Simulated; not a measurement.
# Cl8Pa2, LDA: a self-consistent calculation at fixed positions

Program: an electronic-structure code (development build), plane waves with its own PAW datasets. The cell is strained, with displaced atoms. It was generated, and needn't be a real material.

## Input

Lengths are in Å, energies in eV and positions fractional. Keys for the starting density, mixing and convergence are left out.

```yaml
crystal:
  lattice:
    - [-4.231944, 4.227401, 3.77523]
    - [4.231736, -4.228178, 3.775867]
    - [4.232616, 4.22885, -3.7761]
  atoms:
    - { symbol: Cl, position: [0.381416, 0.825761, 0.54956] }
    - { symbol: Cl, position: [0.744703, 0.740661, 0.436276] }
    - { symbol: Cl, position: [0.744816, 0.800082, 0.92952] }
    - { symbol: Cl, position: [0.801607, 0.396525, 0.08564] }
    - { symbol: Cl, position: [0.669654, 0.226436, 0.445597] }
    - { symbol: Cl, position: [0.207695, 0.651206, 0.938745] }
    - { symbol: Cl, position: [0.245087, 0.159806, 0.034429] }
    - { symbol: Cl, position: [0.223858, 0.253999, 0.539286] }
    - { symbol: Pa, position: [0.102704, 0.853525, 0.232952] }
    - { symbol: Pa, position: [0.886359, 0.116007, 0.772022] }
kpoints:
  mp_grid: { grid: [3, 3, 3], shift: [0.0, 0.0, 0.0] }
magnetization:
  spin_polarized: false
scf:
  occupations: { method: fermi_dirac, width: 0.0398 }
  lower_state_search: "off"
hamiltonian:
  pseudopotentials: { kind: paw }
  xc: lda
basis:
  ecutwfc: 420
```

## Result

- Free energy: -34927.1661 eV per cell, -3492.7166 eV per atom (its zero depends on the PAW datasets)
- Energy extrapolated to zero smearing: -34927.0803 eV per cell
- Valence electrons: 82
- k-points at the start of the run: 14
- Spin: not polarised

Electrons near each atom are the smooth valence density's integral over a sphere (radii in Å: Cl 1.28, Pa 1.40). The spheres may overlap, only waves up to 11 Å⁻¹ are summed, and the values aren't ionic charges.

| Atom | Electrons |
|---|---|
| Cl 1 | 6.23 |
| Cl 2 | 6.22 |
| Cl 3 | 6.26 |
| Cl 4 | 6.21 |
| Cl 5 | 6.14 |
| Cl 6 | 6.19 |
| Cl 7 | 6.27 |
| Cl 8 | 6.19 |
| Pa 9 | 9.68 |
| Pa 10 | 9.67 |

Long-wave Fourier components of the smooth valence density, as its integral over the cell times exp(-iG·r), in electrons:

| h k l | d, Å | Re | Im |
|---|---|---|---|
| 0 0 1 | 5.983 | 1.47 | -0.63 |
| 1 -1 0 | 5.982 | 1.99 | -1.45 |
| 1 0 -1 | 5.635 | 14.5 | -0.57 |
| 0 1 0 | 5.635 | 12.4 | 2.40 |
| 0 1 -1 | 5.633 | -10.3 | -0.66 |
| 1 0 0 | 5.632 | 11.4 | 1.65 |
| 1 -1 -1 | 4.232 | 19.3 | -4.07 |
| 1 -1 1 | 4.228 | -18.8 | -0.52 |
| 1 1 -1 | 3.776 | 2.39 | 1.62 |
| 1 0 -2 | 3.384 | -1.49 | -2.28 |
| 0 1 1 | 3.383 | 0.64 | 3.78 |
| 1 -2 0 | 3.383 | 5.10 | 2.01 |
| 2 -1 -1 | 3.383 | 3.51 | 1.33 |
| 0 1 -2 | 3.382 | 0.77 | -2.10 |

This state isn't known to be the ground state.
